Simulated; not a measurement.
# Pr2O4, PBEsol +U: a self-consistent calculation at fixed positions

Program: an electronic-structure code (development build), plane waves with its own PAW datasets. The cell is a known structure type with other elements put in, at an estimated volume. It was generated, and needn't be a real material.

## Input

Lengths are in Å, energies in eV and positions fractional. Keys for the starting density, mixing and convergence are left out.

```yaml
crystal:
  lattice:
    - [2.70013425, 2.70013425, 0.0]
    - [-2.70013425, 2.70013425, 0.0]
    - [0.0, 0.0, 5.40026851]
  atoms:
    - { symbol: Pr, position: [0.0, 0.0, 0.0], spin: 1.0 }
    - { symbol: Pr, position: [0.5, 0.5, 0.5], spin: -1.0 }
    - { symbol: O, position: [0.5, 0.0, 0.25] }
    - { symbol: O, position: [0.0, 0.5, 0.75] }
    - { symbol: O, position: [0.5, 0.0, 0.75] }
    - { symbol: O, position: [0.0, 0.5, 0.25] }
kpoints:
  mp_grid: { grid: [5, 5, 4], shift: [0.0, 0.0, 0.0] }
magnetization:
  spin_polarized: true
scf:
  occupations: { method: fermi_dirac, width: 0.0154 }
hamiltonian:
  pseudopotentials: { kind: paw }
  xc: pbesol
  hubbard:
    projectors: all-electron-ortho-atomic
    sites: [{ species: Pr, l: f, u_eff: 2.4 }]
basis:
  ecutwfc: 420
```

## Result

- Free energy: -15933.7059 eV per cell, -2655.6176 eV per atom (its zero depends on the PAW datasets)
- Energy extrapolated to zero smearing: -15933.7059 eV per cell
- Valence electrons: 50
- k-points at the start of the run: 51 (the crystal's symmetry wasn't imposed)
- Spin: collinear
- Total spin moment of the cell: about 0.0 μB

Electrons near each atom are the smooth valence density's integral over a sphere (radii in Å: Pr 1.40, O 0.95). The spheres may overlap, only waves up to 11 Å⁻¹ are summed, and the values aren't ionic charges. The spin moments are the program's own, from other spheres that don't overlap.

| Atom | Electrons | Spin moment, μB |
|---|---|---|
| Pr 1 | 10.51 | 1.07 |
| Pr 2 | 10.51 | -1.07 |
| O 3 | 5.67 | 0.00 |
| O 4 | 5.67 | 0.00 |
| O 5 | 5.67 | 0.00 |
| O 6 | 5.67 | 0.00 |

Long-wave Fourier components of the smooth valence density, as its integral over the cell times exp(-iG·r), in electrons:

| h k l | d, Å | Re | Im |
|---|---|---|---|
| 0 1 1 | 3.118 | 11.7 | 0.00 |
| 0 1 -1 | 3.118 | 11.7 | 0.00 |
| 1 0 1 | 3.118 | 11.7 | 0.00 |
| 1 0 -1 | 3.118 | 11.7 | 0.00 |
| 0 0 2 | 2.700 | -7.45 | 0.00 |
| 1 1 0 | 2.700 | -7.47 | 0.00 |
| 1 -1 0 | 2.700 | -7.47 | 0.00 |
| 1 1 2 | 1.909 | 15.1 | 0.00 |
| 1 1 -2 | 1.909 | 15.1 | 0.00 |
| 1 -1 2 | 1.909 | 15.1 | 0.00 |
| 1 -1 -2 | 1.909 | 15.1 | 0.00 |
| 0 2 0 | 1.909 | 15.2 | 0.00 |
| 2 0 0 | 1.909 | 15.2 | 0.00 |
| 1 2 0 | 1.708 | -0.04 | 0.00 |

This state isn't known to be the ground state. An open f shell has many self-consistent states, and a run often ends in a higher one.
